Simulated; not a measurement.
# O6Tb2H6, r2SCAN: a self-consistent calculation at fixed positions

Program: an electronic-structure code (development build), plane waves with its own PAW datasets. The cell is a known structure type with other elements put in, at an estimated volume. It was generated, and needn't be a real material.

## Input

Lengths are in Å, energies in eV and positions fractional. Keys for the starting density, mixing and convergence are left out.

```yaml
crystal:
  lattice:
    - [6.34949966, 0.0, 0.0]
    - [-3.17474983, 5.49883228, 0.0]
    - [0.0, 0.0, 3.60034643]
  atoms:
    - { symbol: O, position: [0.3951, 0.3112, 0.25] }
    - { symbol: O, position: [0.0839, 0.3951, 0.75] }
    - { symbol: O, position: [0.6888, 0.0839, 0.25] }
    - { symbol: O, position: [0.6049, 0.6888, 0.75] }
    - { symbol: O, position: [0.9161, 0.6049, 0.25] }
    - { symbol: O, position: [0.3112, 0.9161, 0.75] }
    - { symbol: Tb, position: [0.33333, 0.66667, 0.25] }
    - { symbol: Tb, position: [0.66666, 0.33333, 0.75] }
    - { symbol: H, position: [0.277054, 0.135931, 0.25] }
    - { symbol: H, position: [0.141123, 0.277054, 0.75] }
    - { symbol: H, position: [0.864069, 0.141123, 0.25] }
    - { symbol: H, position: [0.722946, 0.864069, 0.75] }
    - { symbol: H, position: [0.858877, 0.722946, 0.25] }
    - { symbol: H, position: [0.135931, 0.858877, 0.75] }
kpoints:
  mp_grid: { grid: [4, 4, 5], shift: [0.0, 0.0, 0.5] }
magnetization:
  spin_polarized: false
scf:
  occupations: { method: fermi_dirac }
  lower_state_search: standard
hamiltonian:
  pseudopotentials: { kind: paw }
  xc: r2scan
basis:
  ecutwfc: 500
```

## Result

- Free energy: -23422.3839 eV per cell, -1673.0274 eV per atom (its zero depends on the PAW datasets)
- Energy extrapolated to zero smearing: -23422.3836 eV per cell
- Valence electrons: 80
- k-points at the start of the run: 42 (the crystal's symmetry wasn't imposed)
- Spin: not polarised

Electrons near each atom are the smooth valence density's integral over a sphere (radii in Å: O 0.95, Tb 1.40, H 0.66). The spheres may overlap, only waves up to 11 Å⁻¹ are summed, and the values aren't ionic charges.

| Atom | Electrons |
|---|---|
| O 1 | 5.87 |
| O 2 | 5.87 |
| O 3 | 5.87 |
| O 4 | 5.87 |
| O 5 | 5.87 |
| O 6 | 5.87 |
| Tb 7 | 16.65 |
| Tb 8 | 16.65 |
| H 9 | 1.02 |
| H 10 | 1.02 |
| H 11 | 1.02 |
| H 12 | 1.02 |
| H 13 | 1.02 |
| H 14 | 1.02 |

Long-wave Fourier components of the smooth valence density, as its integral over the cell times exp(-iG·r), in electrons:

| h k l | d, Å | Re | Im |
|---|---|---|---|
| 0 1 0 | 5.499 | -17.5 | 0.00 |
| 1 0 0 | 5.499 | -17.5 | 0.00 |
| 1 -1 0 | 5.499 | -17.5 | 0.00 |
| 0 0 1 | 3.600 | 0.06 | 0.00 |
| 1 1 0 | 3.175 | 12.6 | 0.00 |
| 1 -2 0 | 3.175 | 12.6 | 0.00 |
| 2 -1 0 | 3.175 | 12.6 | 0.00 |
| 0 1 1 | 3.012 | 11.9 | 0.00 |
| 0 1 -1 | 3.012 | -12.0 | 0.00 |
| 1 0 1 | 3.012 | -12.0 | 0.00 |
| 1 0 -1 | 3.012 | 11.9 | 0.00 |
| 1 -1 1 | 3.012 | 11.9 | 0.00 |
| 1 -1 -1 | 3.012 | -12.0 | 0.00 |
| 0 2 0 | 2.749 | -12.0 | 0.00 |

This state isn't known to be the ground state.
